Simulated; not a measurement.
# Re4Sb2, PBE0: a self-consistent calculation at fixed positions

Program: an electronic-structure code (development build), plane waves with its own PAW datasets. The cell is a known structure type with other elements put in, at an estimated volume. It was generated, and needn't be a real material.

## Input

Lengths are in Å, energies in eV and positions fractional. Keys for the starting density, mixing and convergence are left out.

```yaml
crystal:
  lattice:
    - [0.0, 4.22974435, 0.0]
    - [4.22974435, 0.0, 0.0]
    - [2.11487218, 2.11487218, -7.35892597]
  atoms:
    - { symbol: Re, position: [0.5, 0.0, 0.0], spin: 2.0 }
    - { symbol: Re, position: [0.0, 0.5, 0.0], spin: 2.0 }
    - { symbol: Re, position: [0.32825, 0.32825, 0.3435], spin: 2.0 }
    - { symbol: Re, position: [0.67175, 0.67175, 0.6565], spin: 2.0 }
    - { symbol: Sb, position: [0.13666, 0.13666, 0.72668], spin: 0.0 }
    - { symbol: Sb, position: [0.86334, 0.86334, 0.27332], spin: 0.0 }
kpoints:
  mp_grid: { grid: [5, 5, 3], shift: [0, 0, 0] }
magnetization:
  spin_polarized: true
scf:
  occupations: { method: fermi_dirac, width: 0.0629 }
hamiltonian:
  pseudopotentials: { kind: paw }
  xc: pbe0
basis:
  ecutwfc: 420
```

## Result

- Free energy: -56432.8803 eV per cell, -9405.4801 eV per atom (its zero depends on the PAW datasets)
- Energy extrapolated to zero smearing: -56432.8771 eV per cell
- Valence electrons: 90
- k-points at the start of the run: 24
- Spin: collinear
- Total spin moment of the cell: about 3.5 μB

Electrons near each atom are the smooth valence density's integral over a sphere (radii in Å: Re 1.40, Sb 1.40). The spheres may overlap, only waves up to 11 Å⁻¹ are summed, and the values aren't ionic charges. The spin moments are the program's own, from other spheres that don't overlap.

| Atom | Electrons | Spin moment, μB |
|---|---|---|
| Re 1 | 13.31 | 1.61 |
| Re 2 | 13.32 | 1.55 |
| Re 3 | 13.14 | -2.19 |
| Re 4 | 13.15 | 2.22 |
| Sb 5 | 13.14 | -0.05 |
| Sb 6 | 13.15 | -0.04 |

Long-wave Fourier components of the smooth valence density, as its integral over the cell times exp(-iG·r), in electrons:

| h k l | d, Å | Re | Im |
|---|---|---|---|
| 0 0 1 | 7.359 | 8.10 | 0.00 |
| 0 1 0 | 4.065 | 4.19 | 0.02 |
| 1 0 0 | 4.065 | 4.20 | 0.02 |
| 0 1 1 | 4.065 | 4.19 | -0.02 |
| 1 0 1 | 4.065 | 4.19 | -0.02 |
| 0 0 2 | 3.679 | -7.40 | 0.03 |
| 0 1 2 | 3.204 | 1.61 | 0.01 |
| 0 1 -1 | 3.204 | 1.61 | -0.01 |
| 1 0 2 | 3.204 | 1.61 | 0.01 |
| 1 0 -1 | 3.204 | 1.61 | -0.01 |
| 1 1 1 | 2.991 | 17.6 | 0.00 |
| 1 -1 0 | 2.991 | 17.6 | 0.00 |
| 1 1 0 | 2.771 | -25.5 | 0.00 |
| 1 1 2 | 2.771 | -25.5 | 0.00 |

This state isn't known to be the ground state.
